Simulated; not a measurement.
# Nd2O2Cl2, r2SCAN: a self-consistent calculation at fixed positions

Program: an electronic-structure code (development build), plane waves with its own PAW datasets. The cell matches entry 9009173 of the Crystallography Open Database, at 1.048 times its volume per atom.

## Input

Lengths are in Å, energies in eV and positions fractional. Keys for the starting density, mixing and convergence are left out.

```yaml
crystal:
  lattice:
    - [4.081357, 0.0, 0.0]
    - [0.0, 4.081357, 0.0]
    - [0.0, 0.0, 6.88894]
  atoms:
    - { symbol: Nd, position: [0.0, 0.5, 0.18] }
    - { symbol: Nd, position: [0.5, 0.0, 0.82] }
    - { symbol: O, position: [0.0, 0.0, 0.0] }
    - { symbol: O, position: [0.5, 0.5, 0.0] }
    - { symbol: Cl, position: [0.0, 0.5, 0.64] }
    - { symbol: Cl, position: [0.5, 0.0, 0.36] }
kpoints:
  mp_grid: { grid: [5, 5, 3], shift: [0.5, 0.5, 0.0] }
magnetization:
  spin_polarized: false
scf:
  occupations: { method: fermi_dirac }
  lower_state_search: "off"
hamiltonian:
  pseudopotentials: { kind: paw }
  xc: r2scan
basis:
  ecutwfc: 500
```

## Result

- Free energy: -18003.4580 eV per cell, -3000.5763 eV per atom (its zero depends on the PAW datasets)
- Energy extrapolated to zero smearing: -18003.0761 eV per cell
- Valence electrons: 54
- k-points at the start of the run: 12
- Spin: not polarised

Electrons near each atom are the smooth valence density's integral over a sphere (radii in Å: Nd 1.40, O 0.95, Cl 1.28). The spheres may overlap, only waves up to 11 Å⁻¹ are summed, and the values aren't ionic charges.

| Atom | Electrons |
|---|---|
| Nd 1 | 11.43 |
| Nd 2 | 11.43 |
| O 3 | 5.70 |
| O 4 | 5.70 |
| Cl 5 | 6.26 |
| Cl 6 | 6.26 |

Long-wave Fourier components of the smooth valence density, as its integral over the cell times exp(-iG·r), in electrons:

| h k l | d, Å | Re | Im |
|---|---|---|---|
| 0 0 1 | 6.889 | 13.7 | 0.00 |
| 0 1 1 | 3.511 | 0.00 | 7.41 |
| 0 1 -1 | 3.511 | 0.00 | -7.41 |
| 1 0 1 | 3.511 | 0.00 | -7.41 |
| 1 0 -1 | 3.511 | 0.00 | 7.41 |
| 0 0 2 | 3.445 | -1.27 | 0.00 |
| 1 1 0 | 2.886 | -10.2 | 0.00 |
| 1 -1 0 | 2.886 | -10.2 | 0.00 |
| 1 1 1 | 2.662 | 7.40 | 0.00 |
| 1 1 -1 | 2.662 | 7.40 | 0.00 |
| 1 -1 1 | 2.662 | 7.40 | 0.00 |
| 1 -1 -1 | 2.662 | 7.40 | 0.00 |
| 0 1 2 | 2.632 | 0.00 | 14.1 |
| 0 1 -2 | 2.632 | 0.00 | -14.1 |

A later search on this cell and these settings reached a state 32 meV per atom lower, so the state above isn't the ground state.
